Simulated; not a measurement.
# Tl2S4Cr2, r2SCAN +U: a self-consistent calculation at fixed positions

Program: an electronic-structure code (development build), plane waves with its own PAW datasets. The cell is a slab in vacuum. It was generated, and needn't be a real material.

## Input

Lengths are in Å, energies in eV and positions fractional. Keys for the starting density, mixing and convergence are left out.

```yaml
crystal:
  lattice:
    - [7.615457, 0.0, 0.0]
    - [-0.005765, -3.556074, 0.0]
    - [0.0, 0.0, 16.32903]
  atoms:
    - { symbol: Tl, position: [0.593149, 0.783626, 0.139935] }
    - { symbol: Tl, position: [0.684759, 0.294423, 0.318028] }
    - { symbol: S, position: [0.831923, 0.286081, 0.045734] }
    - { symbol: S, position: [0.955807, 0.72773, 0.219344] }
    - { symbol: Cr, position: [0.053519, 0.793858, 0.077349], spin: 3.0 }
    - { symbol: Cr, position: [0.132169, 0.266858, 0.257417], spin: -3.0 }
    - { symbol: S, position: [0.245911, 0.289717, 0.120316] }
    - { symbol: S, position: [0.335724, 0.751491, 0.304957] }
kpoints:
  mp_grid: { grid: [3, 5, 1], shift: [0.0, 0.0, 0.0] }
magnetization:
  spin_polarized: true
scf:
  occupations: { method: fermi_dirac }
hamiltonian:
  pseudopotentials: { kind: paw }
  xc: r2scan
  hubbard:
    projectors: all-electron-ortho-atomic
    sites: [{ species: Cr, l: d, u_eff: 5.15 }]
basis:
  ecutwfc: 500
```

## Result

- Free energy: -33304.6637 eV per cell, -4163.0830 eV per atom (its zero depends on the PAW datasets)
- Energy extrapolated to zero smearing: -33304.6243 eV per cell
- Valence electrons: 78
- k-points at the start of the run: 8
- Spin: collinear
- Total spin moment of the cell: about -6.0 μB

Electrons near each atom are the smooth valence density's integral over a sphere (radii in Å: Tl 1.40, S 1.32, Cr 1.40). The spheres may overlap, only waves up to 11 Å⁻¹ are summed, and the values aren't ionic charges. The spin moments are the program's own, from other spheres that don't overlap.

| Atom | Electrons | Spin moment, μB |
|---|---|---|
| Tl 1 | 11.18 | 0.04 |
| Tl 2 | 11.15 | 0.01 |
| S 3 | 5.24 | 0.38 |
| S 4 | 5.51 | 0.27 |
| Cr 5 | 13.14 | -3.43 |
| Cr 6 | 13.33 | -3.18 |
| S 7 | 5.39 | 0.36 |
| S 8 | 5.25 | 0.32 |

Long-wave Fourier components of the smooth valence density, as its integral over the cell times exp(-iG·r), in electrons:

| h k l | d, Å | Re | Im |
|---|---|---|---|
| 0 0 1 | 16.329 | 23.4 | -58.3 |
| 0 0 2 | 8.165 | -19.8 | -19.2 |
| 1 0 0 | 7.615 | 11.8 | -0.74 |
| 1 0 1 | 6.902 | 8.16 | -7.06 |
| 1 0 -1 | 6.902 | 12.9 | 4.98 |
| 1 0 2 | 5.569 | -1.06 | -3.51 |
| 1 0 -2 | 5.569 | 5.68 | 12.5 |
| 0 0 3 | 5.443 | 5.37 | -2.91 |
| 1 0 3 | 4.428 | 7.67 | 3.80 |
| 1 0 -3 | 4.428 | -2.24 | 3.24 |
| 0 0 4 | 4.082 | -1.63 | -22.9 |
| 2 0 0 | 3.808 | 0.64 | -23.0 |
| 2 0 1 | 3.708 | -10.8 | -4.18 |
| 2 0 -1 | 3.708 | 27.9 | -6.93 |

This state isn't known to be the ground state.
